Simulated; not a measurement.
# CeRh2Si2, PBE: a self-consistent calculation at fixed positions

Program: an electronic-structure code (development build), plane waves with its own PAW datasets. The cell is a known structure type with other elements put in, then strained and with its atoms displaced. It was generated, and needn't be a real material.

## Input

Lengths are in Å, energies in eV and positions fractional. Keys for the starting density, mixing and convergence are left out.

```yaml
crystal:
  lattice:
    - [-0.079477, 4.014315, 0.021812]
    - [4.046098, -0.079477, 0.01443]
    - [1.965837, 1.941007, -5.15047]
  atoms:
    - { symbol: Ce, position: [0.951517, 0.003456, 0.985081] }
    - { symbol: Rh, position: [0.831404, 0.286617, 0.494749] }
    - { symbol: Rh, position: [0.206001, 0.781027, 0.500317] }
    - { symbol: Si, position: [0.359458, 0.361413, 0.217894] }
    - { symbol: Si, position: [0.645297, 0.576172, 0.760631] }
kpoints:
  mp_grid: { grid: [5, 5, 4], shift: [0.0, 0.0, 0.0] }
magnetization:
  spin_polarized: true
scf:
  occupations: { method: fermi_dirac }
hamiltonian:
  pseudopotentials: { kind: paw }
  xc: pbe
basis:
  ecutwfc: 420
```

## Result

- Free energy: -20655.8840 eV per cell, -4131.1768 eV per atom (its zero depends on the PAW datasets)
- Energy extrapolated to zero smearing: -20655.7860 eV per cell
- Valence electrons: 54
- k-points at the start of the run: 51
- Spin: collinear, with every site's spin moment under 0.01 μB

Electrons near each atom are the smooth valence density's integral over a sphere (radii in Å: Ce 1.40, Rh 1.40, Si 1.40). The spheres may overlap, only waves up to 11 Å⁻¹ are summed, and the values aren't ionic charges.

| Atom | Electrons |
|---|---|
| Ce 1 | 9.42 |
| Rh 2 | 16.77 |
| Rh 3 | 16.66 |
| Si 4 | 4.04 |
| Si 5 | 4.13 |

Long-wave Fourier components of the smooth valence density, as its integral over the cell times exp(-iG·r), in electrons:

| h k l | d, Å | Re | Im |
|---|---|---|---|
| 0 0 1 | 5.168 | -19.7 | 0.40 |
| 0 1 0 | 3.775 | 3.12 | -0.63 |
| 0 1 1 | 3.756 | 3.78 | -0.24 |
| 1 0 0 | 3.754 | 13.4 | 0.83 |
| 1 0 1 | 3.727 | -6.51 | 3.25 |
| 1 -1 0 | 2.906 | -13.4 | -0.93 |
| 1 1 1 | 2.793 | -12.3 | 7.68 |
| 0 1 -1 | 2.632 | 4.83 | -0.45 |
| 1 0 -1 | 2.628 | -3.14 | 1.67 |
| 0 1 2 | 2.613 | 4.44 | 0.77 |
| 1 0 2 | 2.600 | 10.0 | 1.13 |
| 0 0 2 | 2.584 | 20.6 | 1.02 |
| 1 -1 -1 | 2.536 | 19.7 | 2.15 |
| 1 -1 1 | 2.530 | 20.2 | 3.10 |

This state isn't known to be the ground state. An open f shell has many self-consistent states, and a run often ends in a higher one.
